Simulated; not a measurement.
# Cu4Sc4O8, PBE: a self-consistent calculation at fixed positions

Program: an electronic-structure code (development build), plane waves with its own PAW datasets. The cell is a slab in vacuum. It was generated, and needn't be a real material.

## Input

Lengths are in Å, energies in eV and positions fractional. Keys for the starting density, mixing and convergence are left out.

```yaml
crystal:
  lattice:
    - [3.196162, 0.0, 0.0]
    - [1.598973, 11.611709, 0.0]
    - [0.0, 0.0, 13.498708]
  atoms:
    - { symbol: Cu, position: [0.650069, 0.793184, 0.145612] }
    - { symbol: Cu, position: [0.148075, 0.84947, 0.343018] }
    - { symbol: Cu, position: [0.893033, 0.27463, 0.118724] }
    - { symbol: Cu, position: [0.398267, 0.331096, 0.314339] }
    - { symbol: Sc, position: [0.084011, 0.004496, 0.018538] }
    - { symbol: Sc, position: [0.529969, 0.055019, 0.225737] }
    - { symbol: Sc, position: [0.302313, 0.517179, 0.119567] }
    - { symbol: Sc, position: [0.776009, 0.594152, 0.326853] }
    - { symbol: O, position: [0.546637, 0.947611, 0.111179] }
    - { symbol: O, position: [0.064745, 0.006364, 0.314265] }
    - { symbol: O, position: [0.863412, 0.428515, 0.077273] }
    - { symbol: O, position: [0.292934, 0.486196, 0.272703] }
    - { symbol: O, position: [0.745182, 0.641226, 0.17375] }
    - { symbol: O, position: [0.225209, 0.692906, 0.377276] }
    - { symbol: O, position: [0.007189, 0.127792, 0.142595] }
    - { symbol: O, position: [0.479834, 0.179382, 0.34072] }
kpoints:
  mp_grid: { grid: [6, 2, 1], shift: [0.0, 0.5, 0.0] }
magnetization:
  spin_polarized: false
scf:
  occupations: { method: fermi_dirac }
  lower_state_search: "off"
hamiltonian:
  pseudopotentials: { kind: paw }
  xc: pbe
basis:
  ecutwfc: 420
```

## Result

- Free energy: -39591.7432 eV per cell, -2474.4839 eV per atom (its zero depends on the PAW datasets)
- Energy extrapolated to zero smearing: -39591.6184 eV per cell
- Valence electrons: 168
- k-points at the start of the run: 6
- Spin: not polarised

Electrons near each atom are the smooth valence density's integral over a sphere (radii in Å: Cu 1.40, Sc 1.40, O 0.95). The spheres may overlap, only waves up to 11 Å⁻¹ are summed, and the values aren't ionic charges.

| Atom | Electrons |
|---|---|
| Cu 1 | 18.98 |
| Cu 2 | 18.77 |
| Cu 3 | 19.12 |
| Cu 4 | 18.90 |
| Sc 5 | 9.60 |
| Sc 6 | 10.20 |
| Sc 7 | 10.00 |
| Sc 8 | 9.84 |
| O 9 | 5.77 |
| O 10 | 5.64 |
| O 11 | 5.74 |
| O 12 | 5.73 |
| O 13 | 5.71 |
| O 14 | 5.68 |
| O 15 | 5.77 |
| O 16 | 5.49 |

Long-wave Fourier components of the smooth valence density, as its integral over the cell times exp(-iG·r), in electrons:

| h k l | d, Å | Re | Im |
|---|---|---|---|
| 0 0 1 | 13.499 | 27.7 | -126 |
| 0 1 0 | 11.612 | 6.37 | 0.50 |
| 0 1 1 | 8.803 | 6.43 | -9.67 |
| 0 1 -1 | 8.803 | 4.22 | -8.95 |
| 0 0 2 | 6.749 | -39.2 | -16.4 |
| 0 1 2 | 5.835 | -3.48 | -0.33 |
| 0 1 -2 | 5.835 | 12.6 | -1.14 |
| 0 2 0 | 5.806 | -8.19 | 18.2 |
| 0 2 1 | 5.333 | 20.7 | 12.5 |
| 0 2 -1 | 5.333 | -5.10 | -9.93 |
| 0 0 3 | 4.500 | 17.0 | -27.0 |
| 0 2 2 | 4.402 | 2.69 | 0.72 |
| 0 2 -2 | 4.402 | 10.8 | -2.37 |
| 0 1 3 | 4.196 | 6.32 | -2.31 |

This state isn't known to be the ground state.
